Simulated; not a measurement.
# YKRh2, PBE: a self-consistent calculation at fixed positions

Program: an electronic-structure code (development build), plane waves with its own PAW datasets. The cell is a known structure type with other elements put in, at an estimated volume. It was generated, and needn't be a real material.

## Input

Lengths are in Å, energies in eV and positions fractional. Keys for the starting density, mixing and convergence are left out.

```yaml
crystal:
  lattice:
    - [3.859131, 0.0, 0.0]
    - [-1.929565, 3.342108, 0.0]
    - [0.0, -2.228069, 6.999972]
  atoms:
    - { symbol: "Y", position: [0.5, 0.0, 0.5] }
    - { symbol: K, position: [0.0, 0.0, 0.0] }
    - { symbol: Rh, position: [0.23444, 0.46888, 0.70332] }
    - { symbol: Rh, position: [0.76556, 0.53112, 0.29668] }
kpoints:
  mp_grid: { grid: [5, 6, 3], shift: [0.5, 0.0, 0.5] }
magnetization:
  spin_polarized: false
scf:
  occupations: { method: fermi_dirac }
  lower_state_search: "off"
hamiltonian:
  pseudopotentials: { kind: paw }
  xc: pbe
basis:
  ecutwfc: 420
```

## Result

- Free energy: -18190.4211 eV per cell, -4547.6053 eV per atom (its zero depends on the PAW datasets)
- Energy extrapolated to zero smearing: -18190.3725 eV per cell
- Valence electrons: 54
- k-points at the start of the run: 46
- Spin: not polarised

Electrons near each atom are the smooth valence density's integral over a sphere (radii in Å: Y 1.40, K 1.40, Rh 1.40). The spheres may overlap, only waves up to 11 Å⁻¹ are summed, and the values aren't ionic charges.

| Atom | Electrons |
|---|---|
| Y 1 | 9.30 |
| K 2 | 7.97 |
| Rh 3 | 16.27 |
| Rh 4 | 16.27 |

Long-wave Fourier components of the smooth valence density, as its integral over the cell times exp(-iG·r), in electrons:

| h k l | d, Å | Re | Im |
|---|---|---|---|
| 0 0 1 | 7.000 | -10.6 | 0.00 |
| 0 0 2 | 3.500 | -8.19 | 0.00 |
| 0 1 -1 | 3.301 | 1.90 | 0.00 |
| 1 0 0 | 3.301 | 1.90 | 0.00 |
| 1 -1 0 | 3.301 | 1.91 | 0.00 |
| 0 1 0 | 3.185 | -11.2 | 0.00 |
| 1 -1 1 | 3.185 | -11.2 | 0.00 |
| 1 0 -1 | 3.185 | -11.2 | 0.00 |
| 0 1 -2 | 2.819 | 28.5 | 0.00 |
| 1 0 1 | 2.819 | 28.5 | 0.00 |
| 1 -1 -1 | 2.819 | 28.5 | 0.00 |
| 0 1 1 | 2.615 | 8.95 | 0.00 |
| 1 0 -2 | 2.615 | 8.95 | 0.00 |
| 1 -1 2 | 2.615 | 8.95 | 0.00 |

This state isn't known to be the ground state.
